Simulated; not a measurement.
# As2Cs2H4O8, r2SCAN: a self-consistent calculation at fixed positions

Program: an electronic-structure code (development build), plane waves with its own PAW datasets. The cell matches entry 1530078 of the Crystallography Open Database, at 1.032 times its volume per atom.

## Input

Lengths are in Å, energies in eV and positions fractional. Keys for the starting density, mixing and convergence are left out.

```yaml
crystal:
  lattice:
    - [0.0, 5.60984955, 3.97635918]
    - [5.81851999, 0.0, 3.97635918]
    - [5.81851999, 5.60984955, 0.0]
  atoms:
    - { symbol: As, position: [0.0, 0.0, 0.0] }
    - { symbol: As, position: [0.25, 0.25, 0.25] }
    - { symbol: Cs, position: [0.4877, 0.4877, 0.5123] }
    - { symbol: Cs, position: [0.7377, 0.7377, 0.7623] }
    - { symbol: H, position: [0.0863, 0.6463, 0.2731] }
    - { symbol: H, position: [0.6463, 0.0863, 0.9943] }
    - { symbol: H, position: [0.2557, 0.9769, 0.6037] }
    - { symbol: H, position: [0.9769, 0.2557, 0.1637] }
    - { symbol: O, position: [0.9779, 0.2729, 0.9659] }
    - { symbol: O, position: [0.2729, 0.9779, 0.7833] }
    - { symbol: O, position: [0.4667, 0.2841, 0.9771] }
    - { symbol: O, position: [0.2841, 0.4667, 0.2721] }
    - { symbol: O, position: [0.969, 0.7852, 0.2702] }
    - { symbol: O, position: [0.7852, 0.969, 0.9756] }
    - { symbol: O, position: [0.2744, 0.9798, 0.4648] }
    - { symbol: O, position: [0.9798, 0.2744, 0.281] }
kpoints:
  mp_grid: { grid: [3, 3, 3], shift: [0.0, 0.0, 0.0] }
magnetization:
  spin_polarized: false
scf:
  occupations: { method: fermi_dirac }
  lower_state_search: "off"
hamiltonian:
  pseudopotentials: { kind: paw }
  xc: r2scan
basis:
  ecutwfc: 500
```

## Result

- Free energy: -25715.5910 eV per cell, -1607.2244 eV per atom (its zero depends on the PAW datasets)
- Energy extrapolated to zero smearing: -25715.5910 eV per cell
- Valence electrons: 100
- k-points at the start of the run: 8
- Spin: not polarised

Electrons near each atom are the smooth valence density's integral over a sphere (radii in Å: As 1.40, Cs 1.40, H 0.66, O 0.95). The spheres may overlap, only waves up to 11 Å⁻¹ are summed, and the values aren't ionic charges.

| Atom | Electrons |
|---|---|
| As 1 | 16.44 |
| As 2 | 16.44 |
| Cs 3 | 6.69 |
| Cs 4 | 6.69 |
| H 5 | 0.89 |
| H 6 | 0.89 |
| H 7 | 0.89 |
| H 8 | 0.89 |
| O 9 | 5.73 |
| O 10 | 5.73 |
| O 11 | 5.73 |
| O 12 | 5.73 |
| O 13 | 5.94 |
| O 14 | 5.94 |
| O 15 | 5.94 |
| O 16 | 5.94 |

Long-wave Fourier components of the smooth valence density, as its integral over the cell times exp(-iG·r), in electrons:

| h k l | d, Å | Re | Im |
|---|---|---|---|
| 0 0 1 | 5.667 | 17.3 | -16.4 |
| 0 1 0 | 5.667 | 16.4 | -17.3 |
| 1 0 0 | 5.667 | 16.4 | -17.3 |
| 1 1 1 | 5.667 | 17.3 | 16.4 |
| 1 1 2 | 4.038 | 33.6 | 0.00 |
| 1 -1 0 | 4.038 | 33.6 | 0.00 |
| 0 2 1 | 3.329 | 2.29 | 17.3 |
| 1 2 2 | 3.329 | 17.3 | -2.29 |
| 0 1 2 | 3.329 | 17.3 | 2.29 |
| 1 -1 -1 | 3.329 | 2.29 | 17.3 |
| 1 0 -1 | 3.283 | 27.6 | 19.4 |
| 1 2 1 | 3.283 | 27.6 | 19.4 |
| 2 0 1 | 3.250 | 17.3 | 1.28 |
| 2 1 2 | 3.250 | 1.28 | -17.3 |

This state isn't known to be the ground state.
